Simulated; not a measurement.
# UC2, PBE with spin-orbit coupling: a self-consistent calculation at fixed positions

Program: an electronic-structure code (development build), plane waves with its own PAW datasets. The cell matches entry 2310348 of the Crystallography Open Database, at 1.040 times its volume per atom.

## Input

Lengths are in Å, energies in eV and positions fractional. Keys for the starting density, mixing and convergence are left out.

```yaml
crystal:
  lattice:
    - [0.0, 3.68144, 0.0]
    - [3.68144, 0.0, 0.0]
    - [1.84072, 1.84072, -3.05824]
  atoms:
    - { symbol: U, position: [0.0, 0.0, 0.0] }
    - { symbol: C, position: [0.395, 0.395, 0.21] }
    - { symbol: C, position: [0.605, 0.605, 0.79] }
kpoints:
  mp_grid: { grid: [6, 6, 6], shift: [0.0, 0.0, 0.5] }
magnetization:
  noncollinear: true
  spin_orbit: true
scf:
  occupations: { method: gaussian, width: 0.0432 }
hamiltonian:
  pseudopotentials: { kind: paw_fr }
  xc: pbe
basis:
  ecutwfc: 420
```

## Result

- Free energy: -14677.3998 eV per cell, -4892.4666 eV per atom (its zero depends on the PAW datasets)
- Energy extrapolated to zero smearing: -14677.3958 eV per cell
- Valence electrons: 22
- k-points at the start of the run: 28
- Spin: spinor wavefunctions, with every site's spin moment under 0.01 μB

Electrons near each atom are the smooth valence density's integral over a sphere (radii in Å: U 1.40, C 1.06). The spheres may overlap, only waves up to 11 Å⁻¹ are summed, and the values aren't ionic charges.

| Atom | Electrons |
|---|---|
| U 1 | 10.86 |
| C 2 | 4.35 |
| C 3 | 4.35 |

Long-wave Fourier components of the smooth valence density, as the integral over the cell of the density times exp(-iG·r), in electrons:

| h k l | d, Å | Re | Im |
|---|---|---|---|
| 0 1 0 | 3.154 | 1.97 | 0.00 |
| 0 1 1 | 3.154 | 1.97 | 0.00 |
| 1 0 0 | 3.154 | 1.97 | 0.00 |
| 1 0 1 | 3.154 | 1.97 | 0.00 |
| 0 0 1 | 3.058 | 6.50 | 0.00 |
| 1 1 1 | 2.603 | 8.22 | 0.00 |
| 1 -1 0 | 2.603 | 8.22 | 0.00 |
| 1 1 0 | 1.982 | 2.56 | 0.00 |
| 1 1 2 | 1.982 | 2.56 | 0.00 |
| 1 -1 1 | 1.982 | 2.56 | 0.00 |
| 1 -1 -1 | 1.982 | 2.56 | 0.00 |
| 0 2 1 | 1.841 | 3.45 | 0.00 |
| 2 0 1 | 1.841 | 3.45 | 0.00 |
| 0 1 2 | 1.784 | 1.88 | 0.00 |

A later search on this cell and these settings reached a state 27 meV per atom lower, so the state above isn't the ground state. An open f shell has many self-consistent states, and a run often ends in a higher one.
